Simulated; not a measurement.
# P2S2U2, PBE: a self-consistent calculation at fixed positions

Program: an electronic-structure code (development build), plane waves with its own PAW datasets. The cell matches entry 9008344 of the Crystallography Open Database, at 1.024 times its volume per atom.

## Input

Lengths are in Å, energies in eV and positions fractional. Keys for the starting density, mixing and convergence are left out.

```yaml
crystal:
  lattice:
    - [3.842979, 0.0, 0.0]
    - [0.0, 3.842979, 0.0]
    - [0.0, 0.0, 8.043749]
  atoms:
    - { symbol: P, position: [0.0, 0.0, 0.0] }
    - { symbol: P, position: [0.5, 0.5, 0.0] }
    - { symbol: S, position: [0.5, 0.0, 0.65] }
    - { symbol: S, position: [0.0, 0.5, 0.35] }
    - { symbol: U, position: [0.5, 0.0, 0.265] }
    - { symbol: U, position: [0.0, 0.5, 0.735] }
kpoints:
  mp_grid: { grid: [5, 5, 3], shift: [0.0, 0.0, 0.5] }
magnetization:
  spin_polarized: false
scf:
  occupations: { method: fermi_dirac }
  lower_state_search: "off"
hamiltonian:
  pseudopotentials: { kind: paw }
  xc: pbe
basis:
  ecutwfc: 420
```

## Result

- Free energy: -31503.2256 eV per cell, -5250.5376 eV per atom (its zero depends on the PAW datasets)
- Energy extrapolated to zero smearing: -31502.9748 eV per cell
- Valence electrons: 50
- k-points at the start of the run: 12
- Spin: not polarised

Electrons near each atom are the smooth valence density's integral over a sphere (radii in Å: P 1.39, S 1.32, U 1.40). The spheres may overlap, only waves up to 11 Å⁻¹ are summed, and the values aren't ionic charges.

| Atom | Electrons |
|---|---|
| P 1 | 4.57 |
| P 2 | 4.57 |
| S 3 | 5.45 |
| S 4 | 5.45 |
| U 5 | 10.91 |
| U 6 | 10.91 |

Long-wave Fourier components of the smooth valence density, as the integral over the cell of the density times exp(-iG·r), in electrons:

| h k l | d, Å | Re | Im |
|---|---|---|---|
| 0 0 1 | 8.044 | 0.18 | 0.00 |
| 0 0 2 | 4.022 | -12.6 | 0.00 |
| 0 1 1 | 3.468 | 0.00 | -8.16 |
| 0 1 -1 | 3.468 | 0.00 | 8.16 |
| 1 0 1 | 3.468 | 0.00 | 8.16 |
| 1 0 -1 | 3.468 | 0.00 | -8.16 |
| 0 1 2 | 2.779 | 0.00 | -2.71 |
| 0 1 -2 | 2.779 | 0.00 | 2.71 |
| 1 0 2 | 2.779 | 0.00 | 2.71 |
| 1 0 -2 | 2.779 | 0.00 | -2.71 |
| 1 1 0 | 2.717 | -10.5 | 0.00 |
| 1 -1 0 | 2.717 | -10.5 | 0.00 |
| 0 0 3 | 2.681 | 8.93 | 0.00 |
| 1 1 1 | 2.575 | 5.35 | 0.00 |

This state isn't known to be the ground state.
